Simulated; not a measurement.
# Co2F6, r2SCAN: a self-consistent calculation at fixed positions

Program: an electronic-structure code (development build), plane waves with its own PAW datasets. The cell is a known structure type with other elements put in, then strained and with its atoms displaced. It was generated, and needn't be a real material.

## Input

Lengths are in Å, energies in eV and positions fractional. Keys for the starting density, mixing and convergence are left out.

```yaml
crystal:
  lattice:
    - [4.952338, 0.061957, -0.031659]
    - [-2.422513, 4.284525, 0.018665]
    - [-0.064918, -2.873985, 4.386386]
  atoms:
    - { symbol: Co, position: [0.99388, 0.998722, 0.023471], spin: 3.0 }
    - { symbol: Co, position: [0.479874, 0.016962, 0.508768], spin: -3.0 }
    - { symbol: F, position: [0.236972, 0.84499, 0.716569], spin: 0.0 }
    - { symbol: F, position: [0.896862, 0.123948, 0.75842], spin: 0.0 }
    - { symbol: F, position: [0.63589, 0.520829, 0.741965], spin: 0.0 }
    - { symbol: F, position: [0.778813, 0.138235, 0.26572], spin: 0.0 }
    - { symbol: F, position: [0.144378, 0.894108, 0.254133], spin: 0.0 }
    - { symbol: F, position: [0.369307, 0.494742, 0.264197], spin: 0.0 }
kpoints:
  mp_grid: { grid: [5, 5, 4], shift: [0.0, 0.5, 0.0] }
magnetization:
  spin_polarized: true
scf:
  occupations: { method: methfessel_paxton, width: 0.0408 }
hamiltonian:
  pseudopotentials: { kind: paw }
  xc: r2scan
basis:
  ecutwfc: 500
```

## Result

- Free energy: -15120.7117 eV per cell, -1890.0890 eV per atom (its zero depends on the PAW datasets)
- Energy extrapolated to zero smearing: -15120.7117 eV per cell
- Valence electrons: 76
- k-points at the start of the run: 51
- Spin: collinear
- Total spin moment of the cell: about 0.0 μB

Electrons near each atom are the smooth valence density's integral over a sphere (radii in Å: Co 1.39, F 0.96). The spheres may overlap, only waves up to 11 Å⁻¹ are summed, and the values aren't ionic charges. The spin moments are the program's own, from other spheres that don't overlap.

| Atom | Electrons | Spin moment, μB |
|---|---|---|
| Co 1 | 17.57 | 2.93 |
| Co 2 | 17.22 | -2.91 |
| F 3 | 6.73 | -0.15 |
| F 4 | 6.72 | 0.09 |
| F 5 | 6.77 | -0.03 |
| F 6 | 6.77 | 0.06 |
| F 7 | 6.85 | 0.02 |
| F 8 | 6.74 | 0.02 |

Long-wave Fourier components of the smooth valence density, as the integral over the cell of the density times exp(-iG·r), in electrons:

| h k l | d, Å | Re | Im |
|---|---|---|---|
| 0 0 1 | 4.388 | -2.75 | -1.37 |
| 1 0 0 | 4.110 | 2.16 | -2.29 |
| 0 1 -1 | 4.098 | 2.26 | 2.81 |
| 1 -1 0 | 4.058 | 1.53 | -1.53 |
| 1 0 -1 | 3.642 | 31.9 | 5.33 |
| 0 1 0 | 3.611 | 30.4 | -0.87 |
| 1 -1 1 | 3.550 | 31.1 | 1.76 |
| 1 -1 -1 | 2.617 | 18.8 | 5.49 |
| 0 1 -2 | 2.615 | 16.1 | 3.71 |
| 1 0 1 | 2.609 | 18.4 | 1.06 |
| 1 1 -1 | 2.514 | 8.45 | 3.62 |
| 2 -1 0 | 2.475 | 7.76 | 7.10 |
| 1 -2 1 | 2.461 | 8.39 | 1.82 |
| 1 0 -2 | 2.262 | 0.17 | 1.14 |

This state isn't known to be the ground state.
